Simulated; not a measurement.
# PdRb2Cl6, revPBE0: a self-consistent calculation at fixed positions

Program: an electronic-structure code (development build), plane waves with its own PAW datasets. The cell is strained, with displaced atoms. It was generated, and needn't be a real material.

## Input

Lengths are in Å, energies in eV and positions fractional. Keys for the starting density, mixing and convergence are left out.

```yaml
crystal:
  lattice:
    - [-0.079627, 4.917749, 4.808462]
    - [4.870851, 0.003458, 4.725377]
    - [4.944371, 4.908184, -0.070061]
  atoms:
    - { symbol: Pd, position: [0.996765, 0.002611, 0.997494] }
    - { symbol: Rb, position: [0.247402, 0.244721, 0.251623] }
    - { symbol: Rb, position: [0.751664, 0.750824, 0.745646] }
    - { symbol: Cl, position: [0.76098, 0.241185, 0.239385] }
    - { symbol: Cl, position: [0.237952, 0.769514, 0.233777] }
    - { symbol: Cl, position: [0.232594, 0.763495, 0.763089] }
    - { symbol: Cl, position: [0.758474, 0.242921, 0.756319] }
    - { symbol: Cl, position: [0.241045, 0.237157, 0.759849] }
    - { symbol: Cl, position: [0.760634, 0.75497, 0.240742] }
kpoints:
  mp_grid: { grid: [2, 2, 2], shift: [0, 0, 0] }
magnetization:
  spin_polarized: false
scf:
  occupations: { method: fermi_dirac }
hamiltonian:
  pseudopotentials: { kind: paw }
  xc: revpbe0
basis:
  ecutwfc: 420
```

## Result

The hybrid ran on the mesh above. Its free energy and density were then corrected to a 3×3×3 mesh, by adding the change that a revPBE run showed between the two meshes.

- Free energy: -20030.2089 eV per cell, -2225.5788 eV per atom (its zero depends on the PAW datasets)
- Valence electrons: 78
- k-points at the start of the run: 8
- Spin: not polarised

Electrons near each atom are the smooth valence density's integral over a sphere (radii in Å: Pd 1.40, Rb 1.40, Cl 1.28). The spheres may overlap, only waves up to 11 Å⁻¹ are summed, and the values aren't ionic charges.

| Atom | Electrons |
|---|---|
| Pd 1 | 17.43 |
| Rb 2 | 7.47 |
| Rb 3 | 7.46 |
| Cl 4 | 6.21 |
| Cl 5 | 6.22 |
| Cl 6 | 6.22 |
| Cl 7 | 6.22 |
| Cl 8 | 6.24 |
| Cl 9 | 6.24 |

Long-wave Fourier components of the smooth valence density, as the integral over the cell of the density times exp(-iG·r), in electrons:

| h k l | d, Å | Re | Im |
|---|---|---|---|
| 1 0 0 | 5.708 | 18.3 | 0.35 |
| 0 0 1 | 5.693 | 17.7 | 0.25 |
| 1 1 1 | 5.585 | 17.2 | 0.31 |
| 0 1 0 | 5.579 | 18.2 | -0.29 |
| 0 1 1 | 4.946 | 13.0 | 0.11 |
| 1 0 1 | 4.911 | 12.9 | -0.01 |
| 1 1 0 | 4.800 | 12.8 | -0.61 |
| 1 0 -1 | 3.500 | 14.2 | -0.37 |
| 1 -1 0 | 3.487 | 14.2 | -0.61 |
| 1 1 2 | 3.483 | 14.1 | 0.71 |
| 2 1 1 | 3.437 | 13.9 | 0.71 |
| 0 1 -1 | 3.428 | 14.0 | -0.05 |
| 1 2 1 | 3.392 | 13.8 | -0.08 |
| 1 -1 -1 | 3.000 | 10.7 | 0.17 |

This state isn't known to be the ground state.
